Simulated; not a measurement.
# Si2Mg2O6, PBEsol: a self-consistent calculation at fixed positions

Program: an electronic-structure code (development build), plane waves with its own PAW datasets. The cell matches entry 9000851 of the Crystallography Open Database, at 0.977 times its volume per atom.

## Input

Lengths are in Å, energies in eV and positions fractional. Keys for the starting density, mixing and convergence are left out.

```yaml
crystal:
  lattice:
    - [2.34575342, 1.35431988, 4.48443522]
    - [-2.34575342, 1.35431988, 4.48443522]
    - [0.0, -2.70863975, 4.48443522]
  atoms:
    - { symbol: Si, position: [0.15768, 0.15768, 0.15768] }
    - { symbol: Si, position: [0.84232, 0.84232, 0.84232] }
    - { symbol: Mg, position: [0.3597, 0.3597, 0.3597] }
    - { symbol: Mg, position: [0.6403, 0.6403, 0.6403] }
    - { symbol: O, position: [0.56217, 0.95547, 0.20467] }
    - { symbol: O, position: [0.20467, 0.56217, 0.95547] }
    - { symbol: O, position: [0.95547, 0.20467, 0.56217] }
    - { symbol: O, position: [0.43783, 0.04453, 0.79533] }
    - { symbol: O, position: [0.79533, 0.43783, 0.04453] }
    - { symbol: O, position: [0.04453, 0.79533, 0.43783] }
kpoints:
  mp_grid: { grid: [5, 5, 5], shift: [0.5, 0.5, 0.5] }
magnetization:
  spin_polarized: false
scf:
  occupations: { method: cold, width: 0.2085 }
  lower_state_search: "off"
hamiltonian:
  pseudopotentials: { kind: paw }
  xc: pbesol
basis:
  ecutwfc: 420
```

## Result

- Free energy: -8444.9546 eV per cell, -844.4955 eV per atom (its zero depends on the PAW datasets)
- Energy extrapolated to zero smearing: -8444.9546 eV per cell
- Valence electrons: 64
- k-points at the start of the run: 23
- Spin: not polarised

Electrons near each atom are the smooth valence density's integral over a sphere (radii in Å: Si 1.40, Mg 1.40, O 0.95). The spheres may overlap, only waves up to 11 Å⁻¹ are summed, and the values aren't ionic charges.

| Atom | Electrons |
|---|---|
| Si 1 | 6.53 |
| Si 2 | 6.53 |
| Mg 3 | 9.98 |
| Mg 4 | 9.98 |
| O 5 | 5.92 |
| O 6 | 5.92 |
| O 7 | 5.92 |
| O 8 | 5.92 |
| O 9 | 5.92 |
| O 10 | 5.92 |

Long-wave Fourier components of the smooth valence density, as its integral over the cell times exp(-iG·r), in electrons:

| h k l | d, Å | Re | Im |
|---|---|---|---|
| 1 1 1 | 4.484 | 4.89 | 0.00 |
| 0 0 1 | 3.889 | -4.94 | 0.00 |
| 0 1 0 | 3.889 | -4.94 | 0.00 |
| 1 0 0 | 3.889 | -4.94 | 0.00 |
| 0 1 1 | 3.478 | -7.39 | 0.00 |
| 1 0 1 | 3.478 | -7.39 | 0.00 |
| 1 1 0 | 3.478 | -7.39 | 0.00 |
| 1 1 2 | 2.591 | -11.1 | 0.00 |
| 1 2 1 | 2.591 | -11.1 | 0.00 |
| 2 1 1 | 2.591 | -11.1 | 0.00 |
| 0 1 -1 | 2.346 | 2.89 | 0.00 |
| 1 0 -1 | 2.346 | 2.89 | 0.00 |
| 1 -1 0 | 2.346 | 2.89 | 0.00 |
| 2 1 2 | 2.243 | 2.48 | 0.00 |

This state isn't known to be the ground state.
